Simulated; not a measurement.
# W2Cl4, r2SCAN: a self-consistent calculation at fixed positions

Program: an electronic-structure code (development build), plane waves with its own PAW datasets. The cell is a known structure type with other elements put in, then strained and with its atoms displaced. It was generated, and needn't be a real material.

## Input

Lengths are in Å, energies in eV and positions fractional. Keys for the starting density, mixing and convergence are left out.

```yaml
crystal:
  lattice:
    - [6.210385, -0.136526, 0.083728]
    - [-0.151381, 6.998683, -0.064387]
    - [0.048885, -0.033904, 3.567532]
  atoms:
    - { symbol: W, position: [0.993715, 0.007145, 0.013503] }
    - { symbol: W, position: [0.498917, 0.50236, 0.487244] }
    - { symbol: Cl, position: [0.269198, 0.349346, 0.995522] }
    - { symbol: Cl, position: [0.716957, 0.639607, 0.011502] }
    - { symbol: Cl, position: [0.768753, 0.134557, 0.494904] }
    - { symbol: Cl, position: [0.216832, 0.86484, 0.50128] }
kpoints:
  mp_grid: { grid: [3, 3, 5], shift: [0.0, 0.0, 0.0] }
magnetization:
  spin_polarized: false
scf:
  occupations: { method: tetrahedron }
  lower_state_search: "off"
hamiltonian:
  pseudopotentials: { kind: paw }
  xc: r2scan
basis:
  ecutwfc: 500
```

## Result

- Free energy: -25126.1565 eV per cell, -4187.6927 eV per atom (its zero depends on the PAW datasets)
- Valence electrons: 56
- k-points at the start of the run: 23
- Spin: not polarised

Electrons near each atom are the smooth valence density's integral over a sphere (radii in Å: W 1.40, Cl 1.28). The spheres may overlap, only waves up to 11 Å⁻¹ are summed, and the values aren't ionic charges.

| Atom | Electrons |
|---|---|
| W 1 | 12.17 |
| W 2 | 12.21 |
| Cl 3 | 6.28 |
| Cl 4 | 6.33 |
| Cl 5 | 6.29 |
| Cl 6 | 6.26 |

Long-wave Fourier components of the smooth valence density, as its integral over the cell times exp(-iG·r), in electrons:

| h k l | d, Å | Re | Im |
|---|---|---|---|
| 0 1 0 | 6.993 | 0.61 | -0.61 |
| 1 0 0 | 6.204 | -0.02 | 0.37 |
| 1 -1 0 | 4.744 | 23.4 | 0.90 |
| 1 1 0 | 4.545 | 22.1 | -0.30 |
| 0 0 1 | 3.566 | -0.03 | -1.73 |
| 0 2 0 | 3.496 | 13.9 | -1.17 |
| 0 1 -1 | 3.200 | 5.68 | -0.68 |
| 0 1 1 | 3.154 | 5.90 | -0.63 |
| 1 0 1 | 3.128 | 13.3 | 0.22 |
| 1 -2 0 | 3.104 | -13.9 | 0.58 |
| 2 0 0 | 3.102 | 1.67 | -0.53 |
| 1 0 -1 | 3.057 | 11.9 | 0.22 |
| 1 2 0 | 2.991 | 13.3 | 0.92 |
| 1 -1 1 | 2.896 | 9.79 | -0.57 |

This state isn't known to be the ground state.
